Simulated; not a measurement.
# Si10Mn4, PBE: a self-consistent calculation at fixed positions

Program: an electronic-structure code (development build), plane waves with its own PAW datasets. The cell is a known structure type with other elements put in, then strained and with its atoms displaced. It was generated, and needn't be a real material.

## Input

Lengths are in Å, energies in eV and positions fractional. Keys for the starting density, mixing and convergence are left out.

```yaml
crystal:
  lattice:
    - [8.258378, -0.005124, 0.001688]
    - [-0.005124, 8.248454, 0.009643]
    - [0.000516, 0.002949, 2.526552]
  atoms:
    - { symbol: Si, position: [0.509984, 0.025883, 0.012486] }
    - { symbol: Si, position: [0.012643, 0.500739, 0.998103] }
    - { symbol: Si, position: [0.187025, 0.063426, 0.964342] }
    - { symbol: Si, position: [0.931552, 0.195231, 0.078851] }
    - { symbol: Si, position: [0.787943, 0.938957, 0.02031] }
    - { symbol: Si, position: [0.08277, 0.803912, 0.933506] }
    - { symbol: Si, position: [0.676015, 0.456196, 0.089417] }
    - { symbol: Si, position: [0.447751, 0.276955, 0.993013] }
    - { symbol: Si, position: [0.287782, 0.569812, 0.128338] }
    - { symbol: Si, position: [0.590043, 0.669623, 0.026998] }
    - { symbol: Mn, position: [0.665601, 0.193379, 0.470619] }
    - { symbol: Mn, position: [0.82536, 0.684448, 0.3864] }
    - { symbol: Mn, position: [0.283004, 0.834254, 0.514382] }
    - { symbol: Mn, position: [0.178156, 0.293717, 0.552403] }
kpoints:
  mp_grid: { grid: [2, 3, 7], shift: [0.0, 0.5, 0.5] }
magnetization:
  spin_polarized: false
scf:
  occupations: { method: fermi_dirac }
  lower_state_search: "off"
hamiltonian:
  pseudopotentials: { kind: paw }
  xc: pbe
basis:
  ecutwfc: 420
```

## Result

- Free energy: -21948.1466 eV per cell, -1567.7248 eV per atom (its zero depends on the PAW datasets)
- Energy extrapolated to zero smearing: -21947.9272 eV per cell
- Valence electrons: 100
- k-points at the start of the run: 22
- Spin: not polarised

Electrons near each atom are the smooth valence density's integral over a sphere (radii in Å: Si 1.40, Mn 1.40). The spheres may overlap, only waves up to 11 Å⁻¹ are summed, and the values aren't ionic charges.

| Atom | Electrons |
|---|---|
| Si 1 | 4.14 |
| Si 2 | 3.83 |
| Si 3 | 4.20 |
| Si 4 | 3.78 |
| Si 5 | 3.77 |
| Si 6 | 4.45 |
| Si 7 | 4.21 |
| Si 8 | 4.15 |
| Si 9 | 3.65 |
| Si 10 | 4.20 |
| Mn 11 | 15.63 |
| Mn 12 | 15.43 |
| Mn 13 | 15.56 |
| Mn 14 | 15.32 |

Long-wave Fourier components of the smooth valence density, as its integral over the cell times exp(-iG·r), in electrons:

| h k l | d, Å | Re | Im |
|---|---|---|---|
| 1 0 0 | 8.258 | 2.29 | -1.50 |
| 0 1 0 | 8.248 | 2.54 | -2.13 |
| 1 -1 0 | 5.840 | -6.37 | -9.08 |
| 1 1 0 | 5.832 | -7.02 | 0.60 |
| 2 0 0 | 4.129 | -29.4 | -8.30 |
| 0 2 0 | 4.124 | -30.4 | -2.35 |
| 2 -1 0 | 3.694 | 24.8 | 3.36 |
| 1 -2 0 | 3.692 | -29.8 | -1.11 |
| 2 1 0 | 3.691 | -30.4 | -6.65 |
| 1 2 0 | 3.688 | 24.9 | 1.86 |
| 2 -2 0 | 2.920 | 15.2 | 9.34 |
| 2 2 0 | 2.916 | 16.7 | 0.95 |
| 3 0 0 | 2.753 | -4.04 | 9.28 |
| 0 3 0 | 2.749 | -2.58 | 9.01 |

This state isn't known to be the ground state.
